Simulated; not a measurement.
# Br2Sc6B2, a composed functional: a self-consistent calculation at fixed positions

Program: an electronic-structure code (development build), plane waves with its own PAW datasets. The cell is a crystal's, with a point defect. It was generated, and needn't be a real material.

## Input

Lengths are in Å, energies in eV and positions fractional. Keys for the starting density, mixing and convergence are left out.

```yaml
crystal:
  lattice:
    - [9.340633, 0.041785, 0.12755]
    - [0.020892, 4.563467, -0.05027]
    - [0.063775, -0.05027, 4.664758]
  atoms:
    - { symbol: Br, position: [0.993892, 0.021635, 0.960973] }
    - { symbol: Sc, position: [0.501392, 0.991706, 0.011568] }
    - { symbol: B, position: [0.233673, 0.500657, 0.495284] }
    - { symbol: B, position: [0.744617, 0.479566, 0.509914] }
    - { symbol: Sc, position: [0.004406, 0.47002, 0.50619] }
    - { symbol: Sc, position: [0.49348, 0.505516, 0.534132] }
    - { symbol: Sc, position: [0.246961, 0.989688, 0.493122] }
    - { symbol: Sc, position: [0.75342, 0.013672, 0.560153] }
    - { symbol: Sc, position: [0.24897, 0.500584, 0.035399] }
    - { symbol: Br, position: [0.749727, 0.520012, 0.98299] }
kpoints:
  mp_grid: { grid: [2, 4, 4], shift: [0.0, 0.0, 0.0] }
magnetization:
  spin_polarized: false
scf:
  occupations: { method: cold, width: 0.041 }
  lower_state_search: "off"
hamiltonian:
  pseudopotentials: { kind: paw }
  xc: { exchange: { b88: 0.75, slater: 0.25 }, correlation: vwn5 }
basis:
  ecutwfc: 420
```

## Result

- Free energy: -18782.9423 eV per cell, -1878.2942 eV per atom (its zero depends on the PAW datasets)
- Energy extrapolated to zero smearing: -18782.9423 eV per cell
- Valence electrons: 86
- k-points at the start of the run: 20
- Spin: not polarised

Electrons near each atom are the smooth valence density's integral over a sphere (radii in Å: Br 1.40, Sc 1.40, B 1.15). The spheres may overlap, only waves up to 11 Å⁻¹ are summed, and the values aren't ionic charges.

| Atom | Electrons |
|---|---|
| Br 1 | 6.12 |
| Sc 2 | 9.51 |
| B 3 | 3.06 |
| B 4 | 2.90 |
| Sc 5 | 9.72 |
| Sc 6 | 9.63 |
| Sc 7 | 9.72 |
| Sc 8 | 9.75 |
| Sc 9 | 9.72 |
| Br 10 | 6.21 |

Long-wave Fourier components of the smooth valence density, as its integral over the cell times exp(-iG·r), in electrons:

| h k l | d, Å | Re | Im |
|---|---|---|---|
| 1 0 0 | 9.338 | -3.33 | -4.34 |
| 2 0 0 | 4.669 | -4.77 | -0.08 |
| 0 0 1 | 4.663 | -11.8 | 4.15 |
| 0 1 0 | 4.562 | -4.62 | -1.33 |
| 1 0 1 | 4.218 | -10.1 | -1.91 |
| 1 0 -1 | 4.126 | 1.41 | -2.47 |
| 1 1 0 | 4.115 | -2.38 | 1.68 |
| 1 -1 0 | 4.084 | -4.36 | 7.22 |
| 2 0 1 | 3.345 | 3.10 | 1.62 |
| 0 1 -1 | 3.297 | 3.46 | -0.26 |
| 2 1 0 | 3.279 | -3.34 | -0.64 |
| 2 0 -1 | 3.255 | 3.55 | -0.32 |
| 2 -1 0 | 3.248 | -3.29 | 1.78 |
| 0 1 1 | 3.226 | 4.06 | 3.75 |

This state isn't known to be the ground state.
